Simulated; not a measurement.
# Ba2O6NaOs, PBE: a self-consistent calculation at fixed positions

Program: an electronic-structure code (development build), plane waves with its own PAW datasets. The cell is strained, with displaced atoms. It was generated, and needn't be a real material.

## Input

Lengths are in Å, energies in eV and positions fractional. Keys for the starting density, mixing and convergence are left out.

```yaml
crystal:
  lattice:
    - [0.034051, 4.055611, 4.23435]
    - [4.231684, -0.08646, 4.354861]
    - [4.033862, 3.9783, 0.111362]
  atoms:
    - { symbol: Ba, position: [0.269829, 0.230406, 0.252738] }
    - { symbol: Ba, position: [0.772381, 0.751224, 0.74965] }
    - { symbol: O, position: [0.712983, 0.226091, 0.259119] }
    - { symbol: O, position: [0.268618, 0.745155, 0.189861] }
    - { symbol: O, position: [0.182812, 0.799476, 0.759925] }
    - { symbol: O, position: [0.763304, 0.269782, 0.793356] }
    - { symbol: O, position: [0.238059, 0.252007, 0.767438] }
    - { symbol: O, position: [0.810336, 0.761672, 0.205421] }
    - { symbol: Na, position: [0.443604, 0.55004, 0.473288] }
    - { symbol: Os, position: [0.989473, 0.978283, 0.025941] }
kpoints:
  mp_grid: { grid: [4, 4, 4], shift: [0.0, 0.5, 0.5] }
magnetization:
  spin_polarized: false
scf:
  occupations: { method: fermi_dirac, width: 0.0291 }
  lower_state_search: "off"
hamiltonian:
  pseudopotentials: { kind: paw }
  xc: pbe
basis:
  ecutwfc: 420
```

## Result

- Free energy: -28177.1230 eV per cell, -2817.7123 eV per atom (its zero depends on the PAW datasets)
- Energy extrapolated to zero smearing: -28177.1119 eV per cell
- Valence electrons: 81
- k-points at the start of the run: 32
- Spin: not polarised

Electrons near each atom are the smooth valence density's integral over a sphere (radii in Å: Ba 1.40, O 0.95, Na 1.40, Os 1.40). The spheres may overlap, only waves up to 11 Å⁻¹ are summed, and the values aren't ionic charges.

| Atom | Electrons |
|---|---|
| Ba 1 | 7.39 |
| Ba 2 | 7.40 |
| O 3 | 5.63 |
| O 4 | 5.76 |
| O 5 | 5.76 |
| O 6 | 5.65 |
| O 7 | 5.58 |
| O 8 | 5.87 |
| Na 9 | 8.98 |
| Os 10 | 16.33 |

Long-wave Fourier components of the smooth valence density, as the integral over the cell of the density times exp(-iG·r), in electrons:

| h k l | d, Å | Re | Im |
|---|---|---|---|
| 0 1 0 | 4.931 | 7.62 | 3.70 |
| 1 1 1 | 4.791 | 10.0 | -1.42 |
| 1 0 0 | 4.748 | 8.12 | -2.02 |
| 0 0 1 | 4.627 | 9.61 | -2.67 |
| 1 1 0 | 4.234 | 18.2 | 6.43 |
| 0 1 1 | 4.109 | 17.6 | -0.04 |
| 1 0 1 | 4.058 | 17.5 | 6.62 |
| 1 2 1 | 3.034 | 13.0 | 0.02 |
| 1 -1 0 | 2.946 | 12.4 | -1.58 |
| 0 1 -1 | 2.930 | 12.1 | 1.71 |
| 2 1 1 | 2.929 | 11.9 | 11.3 |
| 1 0 -1 | 2.870 | 13.1 | -0.37 |
| 1 1 2 | 2.831 | 13.8 | -0.26 |
| 1 2 0 | 2.587 | -0.13 | 5.55 |

This state isn't known to be the ground state.
